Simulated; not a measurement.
# Ba6Zn3N6, PBE: a self-consistent calculation at fixed positions

Program: an electronic-structure code (development build), plane waves with its own PAW datasets. The cell is a slab in vacuum. It was generated, and needn't be a real material.

## Input

Lengths are in Å, energies in eV and positions fractional. Keys for the starting density, mixing and convergence are left out.

```yaml
crystal:
  lattice:
    - [7.206912, 0.0, 0.0]
    - [-1.171157, -3.999297, 0.0]
    - [0.0, 0.0, 26.72370588]
  atoms:
    - { symbol: Ba, position: [0.746895, 0.368162, 0.33723191] }
    - { symbol: Ba, position: [0.95784, 0.476104, 0.48161578] }
    - { symbol: Ba, position: [0.173818, 0.517769, 0.63536206] }
    - { symbol: Ba, position: [0.326966, 0.662023, 0.29135795] }
    - { symbol: Ba, position: [0.526399, 0.743047, 0.43711498] }
    - { symbol: Ba, position: [0.721078, 0.812374, 0.59489215] }
    - { symbol: Zn, position: [0.151275, 0.084963, 0.38369488] }
    - { symbol: Zn, position: [0.367367, 0.145766, 0.53625956] }
    - { symbol: Zn, position: [0.564892, 0.258562, 0.69041761] }
    - { symbol: "N", position: [0.405272, 0.19071, 0.3665482] }
    - { symbol: "N", position: [0.59312, 0.283392, 0.51670134] }
    - { symbol: "N", position: [0.795321, 0.384181, 0.66504179] }
    - { symbol: "N", position: [0.901332, 0.958451, 0.410716] }
    - { symbol: "N", position: [0.097916, 0.027227, 0.5597117] }
    - { symbol: "N", position: [0.316207, 0.15283, 0.70864205] }
kpoints:
  mp_grid: { grid: [3, 5, 1], shift: [0.0, 0.5, 0.0] }
magnetization:
  spin_polarized: false
scf:
  occupations: { method: fermi_dirac }
hamiltonian:
  pseudopotentials: { kind: paw }
  xc: pbe
basis:
  ecutwfc: 420
efield:
  axis: 3
  dipole_correction: true
```

## Result

- Free energy: -47958.1399 eV per cell, -3197.2093 eV per atom (its zero depends on the PAW datasets)
- Energy extrapolated to zero smearing: -47957.9658 eV per cell
- Valence electrons: 126
- k-points at the start of the run: 8
- Spin: not polarised

Electrons near each atom are the smooth valence density's integral over a sphere (radii in Å: Ba 1.40, Zn 1.40, N 1.02). The spheres may overlap, only waves up to 11 Å⁻¹ are summed, and the values aren't ionic charges.

| Atom | Electrons |
|---|---|
| Ba 1 | 7.44 |
| Ba 2 | 7.40 |
| Ba 3 | 7.37 |
| Ba 4 | 7.35 |
| Ba 5 | 7.41 |
| Ba 6 | 7.38 |
| Zn 7 | 11.94 |
| Zn 8 | 12.24 |
| Zn 9 | 12.24 |
| N 10 | 4.77 |
| N 11 | 4.86 |
| N 12 | 4.71 |
| N 13 | 4.69 |
| N 14 | 4.60 |
| N 15 | 4.51 |

Long-wave Fourier components of the smooth valence density, as its integral over the cell times exp(-iG·r), in electrons:

| h k l | d, Å | Re | Im |
|---|---|---|---|
| 0 0 1 | 26.724 | -86.9 | 1.10 |
| 0 0 2 | 13.362 | 12.2 | 0.59 |
| 0 0 3 | 8.908 | 26.3 | -4.46 |
| 1 0 0 | 6.916 | -13.4 | -7.32 |
| 1 0 1 | 6.696 | -0.93 | -2.64 |
| 1 0 -1 | 6.696 | 10.9 | 10.3 |
| 0 0 4 | 6.681 | -13.1 | 3.52 |
| 1 0 2 | 6.142 | 11.7 | 6.94 |
| 1 0 -2 | 6.142 | 2.81 | -5.25 |
| 1 0 3 | 5.463 | -1.35 | -0.83 |
| 1 0 -3 | 5.463 | -6.58 | 0.78 |
| 0 0 5 | 5.345 | -10.1 | 7.67 |
| 1 0 4 | 4.805 | -20.3 | -2.60 |
| 1 0 -4 | 4.805 | -3.33 | -0.73 |

This state isn't known to be the ground state.
